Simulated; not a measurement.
# Ni4CeCd, r2SCAN: a self-consistent calculation at fixed positions

Program: an electronic-structure code (development build), plane waves with its own PAW datasets. The cell is strained, with displaced atoms. It was generated, and needn't be a real material.

## Input

Lengths are in Å, energies in eV and positions fractional. Keys for the starting density, mixing and convergence are left out.

```yaml
crystal:
  lattice:
    - [-0.081336, 3.649, 3.565322]
    - [3.377121, 0.059086, 3.4249]
    - [3.50849, 3.639947, -0.072283]
  atoms:
    - { symbol: Ni, position: [0.609461, 0.617626, 0.622133] }
    - { symbol: Ni, position: [0.079901, 0.663917, 0.618955] }
    - { symbol: Ni, position: [0.615579, 0.652384, 0.121825] }
    - { symbol: Ni, position: [0.657099, 0.095735, 0.628182] }
    - { symbol: Ce, position: [0.29328, 0.250208, 0.234099] }
    - { symbol: Cd, position: [0.998586, 0.021689, 0.965031] }
kpoints:
  mp_grid: { grid: [4, 5, 4], shift: [0.5, 0.5, 0.0] }
magnetization:
  spin_polarized: false
scf:
  occupations: { method: methfessel_paxton, width: 0.0131 }
  lower_state_search: standard
hamiltonian:
  pseudopotentials: { kind: paw }
  xc: r2scan
basis:
  ecutwfc: 500
```

## Result

- Free energy: -38240.1694 eV per cell, -6373.3616 eV per atom (its zero depends on the PAW datasets)
- Energy extrapolated to zero smearing: -38240.1694 eV per cell
- Valence electrons: 104
- k-points at the start of the run: 40
- Spin: not polarised

Electrons near each atom are the smooth valence density's integral over a sphere (radii in Å: Ni 1.38, Ce 1.40, Cd 1.40). The spheres may overlap, only waves up to 11 Å⁻¹ are summed, and the values aren't ionic charges.

| Atom | Electrons |
|---|---|
| Ni 1 | 17.83 |
| Ni 2 | 17.90 |
| Ni 3 | 17.84 |
| Ni 4 | 17.97 |
| Ce 5 | 9.46 |
| Cd 6 | 18.91 |

Long-wave Fourier components of the smooth valence density, as its integral over the cell times exp(-iG·r), in electrons:

| h k l | d, Å | Re | Im |
|---|---|---|---|
| 1 0 0 | 4.179 | -4.38 | 18.9 |
| 0 0 1 | 4.166 | -5.71 | 18.2 |
| 1 1 1 | 4.048 | -7.14 | -11.2 |
| 0 1 0 | 3.960 | 0.23 | 18.4 |
| 1 0 1 | 3.614 | 1.36 | 4.09 |
| 1 1 0 | 3.526 | 9.30 | -0.08 |
| 0 1 1 | 3.478 | 6.83 | 0.64 |
| 1 0 -1 | 2.555 | 14.8 | -8.47 |
| 2 1 1 | 2.549 | 15.6 | -11.2 |
| 1 1 2 | 2.525 | 14.5 | 2.78 |
| 0 1 -1 | 2.499 | 14.0 | -7.61 |
| 1 -1 0 | 2.488 | 16.6 | 2.75 |
| 1 2 1 | 2.404 | 13.7 | -10.4 |
| 2 0 1 | 2.182 | 22.7 | 19.8 |

This state isn't known to be the ground state.
